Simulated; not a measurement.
# NiPtF6, PBE +U: a self-consistent calculation at fixed positions

Program: an electronic-structure code (development build), plane waves with its own PAW datasets. The cell is a crystal's, with a point defect. It was generated, and needn't be a real material.

## Input

Lengths are in Å, energies in eV and positions fractional. Keys for the starting density, mixing and convergence are left out.

```yaml
crystal:
  lattice:
    - [4.842706, -0.15744, 0.104734]
    - [-2.5577, 4.313935, -0.173236]
    - [-2.369928, 1.361365, 4.215147]
  atoms:
    - { symbol: Ni, position: [0.479486, 0.484617, 0.509317] }
    - { symbol: Pt, position: [0.215935, 0.083132, 0.821846] }
    - { symbol: F, position: [0.882279, 0.368596, 0.794426] }
    - { symbol: F, position: [0.629174, 0.770178, 0.764979] }
    - { symbol: F, position: [0.793358, 0.885665, 0.267623] }
    - { symbol: F, position: [0.113233, 0.639784, 0.242404] }
    - { symbol: F, position: [0.367243, 0.215423, 0.27739] }
    - { symbol: F, position: [0.029691, 0.031766, 0.016179] }
kpoints:
  mp_grid: { grid: [5, 5, 4], shift: [0.5, 0.5, 0.5] }
magnetization:
  spin_polarized: true
scf:
  occupations: { method: fermi_dirac }
hamiltonian:
  pseudopotentials: { kind: paw }
  xc: pbe
  hubbard:
    projectors: all-electron-ortho-atomic
    sites: [{ species: Ni, l: d, u_eff: 6.37 }]
basis:
  ecutwfc: 420
```

## Result

- Free energy: -23189.6470 eV per cell, -2898.7059 eV per atom (its zero depends on the PAW datasets)
- Energy extrapolated to zero smearing: -23189.5979 eV per cell
- Valence electrons: 78
- k-points at the start of the run: 50
- Spin: collinear
- Total spin moment of the cell: about 0.4 μB

Electrons near each atom are the smooth valence density's integral over a sphere (radii in Å: Ni 1.38, Pt 1.40, F 0.96). The spheres may overlap, only waves up to 11 Å⁻¹ are summed, and the values aren't ionic charges. The spin moments are the program's own, from other spheres that don't overlap.

| Atom | Electrons | Spin moment, μB |
|---|---|---|
| Ni 1 | 18.33 | 1.35 |
| Pt 2 | 18.57 | -0.10 |
| F 3 | 6.63 | -0.11 |
| F 4 | 6.66 | -0.03 |
| F 5 | 6.65 | 0.00 |
| F 6 | 6.66 | -0.04 |
| F 7 | 6.71 | -0.16 |
| F 8 | 7.40 | -0.33 |

Eigenvalues of the Hubbard occupation matrices (spin up; spin down):

- Ni 1 3d: 0.90 0.97 0.98 0.99 1.00; 0.16 0.30 0.97 0.99 1.00

Long-wave Fourier components of the smooth valence density, as its integral over the cell times exp(-iG·r), in electrons:

| h k l | d, Å | Re | Im |
|---|---|---|---|
| 0 0 1 | 4.300 | -2.58 | 6.14 |
| 0 1 0 | 4.082 | 0.74 | -4.85 |
| 1 -1 -1 | 4.011 | -8.94 | -7.39 |
| 1 0 0 | 3.903 | -3.78 | -9.63 |
| 1 -1 0 | 3.699 | 28.9 | -6.06 |
| 0 1 1 | 3.445 | 28.5 | 0.76 |
| 1 0 -1 | 3.439 | 21.9 | -1.73 |
| 0 1 -1 | 2.636 | 13.8 | -3.42 |
| 1 0 1 | 2.541 | 18.0 | -3.02 |
| 1 -1 -2 | 2.505 | 7.09 | -0.24 |
| 1 -2 -1 | 2.502 | 6.42 | -4.25 |
| 2 -1 -1 | 2.416 | -3.67 | 0.67 |
| 1 1 0 | 2.369 | 3.38 | -3.10 |
| 1 -1 1 | 2.281 | -7.46 | -0.32 |

This state isn't known to be the ground state.
